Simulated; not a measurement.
# Cr2B2Nd, r2SCAN +U: a self-consistent calculation at fixed positions

Program: an electronic-structure code (development build), plane waves with its own PAW datasets. The cell is a known structure type with other elements put in, at an estimated volume. It was generated, and needn't be a real material.

## Input

Lengths are in Å, energies in eV and positions fractional. Keys for the starting density, mixing and convergence are left out.

```yaml
crystal:
  lattice:
    - [0.0, 3.63614968, 0.0]
    - [3.63614968, 0.0, 0.0]
    - [1.81807534, 1.81807534, -4.94165506]
  atoms:
    - { symbol: Cr, position: [0.75, 0.25, 0.5], spin: 3.0 }
    - { symbol: Cr, position: [0.25, 0.75, 0.5], spin: -3.0 }
    - { symbol: B, position: [0.375, 0.375, 0.25], spin: 0.0 }
    - { symbol: B, position: [0.625, 0.625, 0.75], spin: 0.0 }
    - { symbol: Nd, position: [0.0, 0.0, 0.0], spin: 3.0 }
kpoints:
  mp_grid: { grid: [5, 5, 4], shift: [0.0, 0.0, 0.0] }
magnetization:
  spin_polarized: true
scf:
  occupations: { method: tetrahedron }
hamiltonian:
  pseudopotentials: { kind: paw }
  xc: r2scan
  hubbard:
    projectors: all-electron-ortho-atomic
    sites:
      - { species: Cr, l: d, u_eff: 5.75 }
      - { species: Nd, l: f, u_eff: 7.1 }
basis:
  ecutwfc: 500
```

## Result

- Free energy: -14415.9636 eV per cell, -2883.1927 eV per atom (its zero depends on the PAW datasets)
- Valence electrons: 48
- k-points at the start of the run: 51 (the crystal's symmetry wasn't imposed)
- Spin: collinear
- Total spin moment of the cell: about -3.6 μB

Electrons near each atom are the smooth valence density's integral over a sphere (radii in Å: Cr 1.40, B 1.15, Nd 1.40). The spheres may overlap, only waves up to 11 Å⁻¹ are summed, and the values aren't ionic charges. The spin moments are the program's own, from other spheres that don't overlap.

| Atom | Electrons | Spin moment, μB |
|---|---|---|
| Cr 1 | 13.88 | -3.28 |
| Cr 2 | 13.88 | -3.28 |
| B 3 | 2.90 | 0.40 |
| B 4 | 2.90 | 0.40 |
| Nd 5 | 11.63 | 3.11 |

Long-wave Fourier components of the smooth valence density, as its integral over the cell times exp(-iG·r), in electrons:

| h k l | d, Å | Re | Im |
|---|---|---|---|
| 0 0 1 | 4.942 | -13.6 | 0.00 |
| 0 1 1 | 3.413 | 5.11 | 0.00 |
| 1 0 1 | 3.413 | 5.11 | 0.00 |
| 0 1 0 | 3.413 | 5.11 | 0.00 |
| 1 0 0 | 3.413 | 5.11 | 0.00 |
| 1 -1 0 | 2.571 | -9.63 | 0.00 |
| 1 1 1 | 2.571 | -9.62 | 0.00 |
| 0 0 2 | 2.471 | 19.1 | 0.00 |
| 0 1 2 | 2.441 | 6.22 | 0.00 |
| 1 0 2 | 2.441 | 6.22 | 0.00 |
| 0 1 -1 | 2.441 | 6.22 | 0.00 |
| 1 0 -1 | 2.441 | 6.22 | 0.00 |
| 1 1 2 | 2.281 | 19.4 | 0.00 |
| 1 -1 1 | 2.281 | 19.4 | 0.00 |

This state isn't known to be the ground state. An open f shell has many self-consistent states, and a run often ends in a higher one.
